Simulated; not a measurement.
# F5CaPb, PBE: a self-consistent calculation at fixed positions

Program: an electronic-structure code (development build), plane waves with its own PAW datasets. The cell is a crystal's, with a point defect. It was generated, and needn't be a real material.

## Input

Lengths are in Å, energies in eV and positions fractional. Keys for the starting density, mixing and convergence are left out.

```yaml
crystal:
  lattice:
    - [0.018258, 4.196994, 4.13826]
    - [4.307799, -0.078639, 4.235157]
    - [4.161456, 4.147548, 0.067704]
  atoms:
    - { symbol: F, position: [0.741662, 0.245359, 0.25325] }
    - { symbol: F, position: [0.240612, 0.750874, 0.257362] }
    - { symbol: F, position: [0.24, 0.757127, 0.75226] }
    - { symbol: F, position: [0.759128, 0.25421, 0.751807] }
    - { symbol: F, position: [0.752108, 0.745212, 0.243381] }
    - { symbol: Ca, position: [0.503015, 0.498874, 0.504363] }
    - { symbol: Pb, position: [0.007191, 0.002362, 0.995469] }
kpoints:
  mp_grid: { grid: [4, 4, 4], shift: [0.5, 0.5, 0.5] }
magnetization:
  spin_polarized: false
scf:
  occupations: { method: fermi_dirac }
  lower_state_search: "off"
hamiltonian:
  pseudopotentials: { kind: paw }
  xc: pbe
basis:
  ecutwfc: 420
```

## Result

- Free energy: -17769.1333 eV per cell, -2538.4476 eV per atom (its zero depends on the PAW datasets)
- Energy extrapolated to zero smearing: -17769.0763 eV per cell
- Valence electrons: 59
- k-points at the start of the run: 32
- Spin: not polarised

Electrons near each atom are the smooth valence density's integral over a sphere (radii in Å: F 0.96, Ca 1.40, Pb 1.40). The spheres may overlap, only waves up to 11 Å⁻¹ are summed, and the values aren't ionic charges.

| Atom | Electrons |
|---|---|
| F 1 | 6.71 |
| F 2 | 6.72 |
| F 3 | 6.73 |
| F 4 | 6.73 |
| F 5 | 6.73 |
| Ca 6 | 8.85 |
| Pb 7 | 12.18 |

Long-wave Fourier components of the smooth valence density, as its integral over the cell times exp(-iG·r), in electrons:

| h k l | d, Å | Re | Im |
|---|---|---|---|
| 0 1 0 | 4.969 | 3.05 | 6.37 |
| 1 1 1 | 4.848 | 3.52 | 6.47 |
| 1 0 0 | 4.817 | 3.75 | 6.23 |
| 0 0 1 | 4.744 | 2.81 | -6.03 |
| 0 1 1 | 4.222 | 22.8 | 0.20 |
| 1 0 1 | 4.210 | 22.8 | 0.56 |
| 1 1 0 | 4.150 | 35.3 | -0.47 |
| 1 -1 0 | 3.027 | -3.43 | -1.53 |
| 1 2 1 | 3.019 | 7.60 | -2.07 |
| 0 1 -1 | 2.965 | 7.46 | -0.19 |
| 2 1 1 | 2.947 | 7.42 | 0.20 |
| 1 1 2 | 2.937 | -3.51 | 0.77 |
| 1 0 -1 | 2.903 | 7.29 | -0.78 |
| 0 2 1 | 2.592 | 0.17 | 5.04 |

This state isn't known to be the ground state.
